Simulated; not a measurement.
# Rb2NaCrF6, PBEsol: a self-consistent calculation at fixed positions

Program: an electronic-structure code (development build), plane waves with its own PAW datasets. The cell is disordered. It was generated, and needn't be a real material.

## Input

Lengths are in Å, energies in eV and positions fractional. Keys for the starting density, mixing and convergence are left out.

```yaml
crystal:
  lattice:
    - [5.855295, -0.468835, -0.075035]
    - [0.504528, 4.572472, -1.465447]
    - [-0.995786, -0.400256, 5.696874]
  atoms:
    - { symbol: Rb, position: [0.781152, 0.762597, 0.440273] }
    - { symbol: Rb, position: [0.343193, 0.645579, 0.742226] }
    - { symbol: Na, position: [0.871035, 0.469038, 0.864946] }
    - { symbol: Cr, position: [0.751986, 0.083694, 0.071317] }
    - { symbol: F, position: [0.113913, 0.157061, 0.637902] }
    - { symbol: F, position: [0.115908, 0.047669, 0.04042] }
    - { symbol: F, position: [0.544645, 0.143295, 0.762331] }
    - { symbol: F, position: [0.298087, 0.213201, 0.888641] }
    - { symbol: F, position: [0.041681, 0.16893, 0.362959] }
    - { symbol: F, position: [0.290095, 0.073345, 0.294122] }
kpoints:
  mp_grid: { grid: [3, 4, 4], shift: [0.5, 0.0, 0.5] }
magnetization:
  spin_polarized: false
scf:
  occupations: { method: fermi_dirac }
  lower_state_search: "off"
hamiltonian:
  pseudopotentials: { kind: paw }
  xc: pbesol
basis:
  ecutwfc: 420
```

## Result

- Free energy: -16044.2273 eV per cell, -1604.4227 eV per atom (its zero depends on the PAW datasets)
- Energy extrapolated to zero smearing: -16044.0471 eV per cell
- Valence electrons: 83
- k-points at the start of the run: 24
- Spin: not polarised

Electrons near each atom are the smooth valence density's integral over a sphere (radii in Å: Rb 1.40, Na 1.40, Cr 1.40, F 0.96). The spheres may overlap, only waves up to 11 Å⁻¹ are summed, and the values aren't ionic charges.

| Atom | Electrons |
|---|---|
| Rb 1 | 7.54 |
| Rb 2 | 7.56 |
| Na 3 | 8.41 |
| Cr 4 | 13.14 |
| F 5 | 6.75 |
| F 6 | 6.72 |
| F 7 | 6.72 |
| F 8 | 6.75 |
| F 9 | 6.78 |
| F 10 | 6.73 |

Long-wave Fourier components of the smooth valence density, as the integral over the cell of the density times exp(-iG·r), in electrons:

| h k l | d, Å | Re | Im |
|---|---|---|---|
| 1 0 0 | 5.776 | 9.30 | -2.04 |
| 0 0 1 | 5.271 | 11.1 | 7.80 |
| 0 1 0 | 4.459 | 22.7 | -22.6 |
| 0 1 -1 | 4.313 | 3.44 | 4.38 |
| 1 0 -1 | 4.297 | -6.13 | 13.2 |
| 1 1 -1 | 3.652 | 8.29 | 10.2 |
| 1 -1 0 | 3.598 | 9.02 | 0.39 |
| 1 0 1 | 3.586 | 3.01 | -1.38 |
| 1 1 0 | 3.465 | -6.53 | -10.3 |
| 1 -1 1 | 3.288 | -6.93 | -9.24 |
| 0 1 1 | 2.901 | 5.80 | -20.1 |
| 2 0 0 | 2.888 | -13.4 | 1.85 |
| 0 1 -2 | 2.782 | 2.89 | 12.8 |
| 2 0 -1 | 2.749 | -6.09 | -2.22 |

This state isn't known to be the ground state. Spin polarisation was switched off, and a magnetic state may lie much lower.
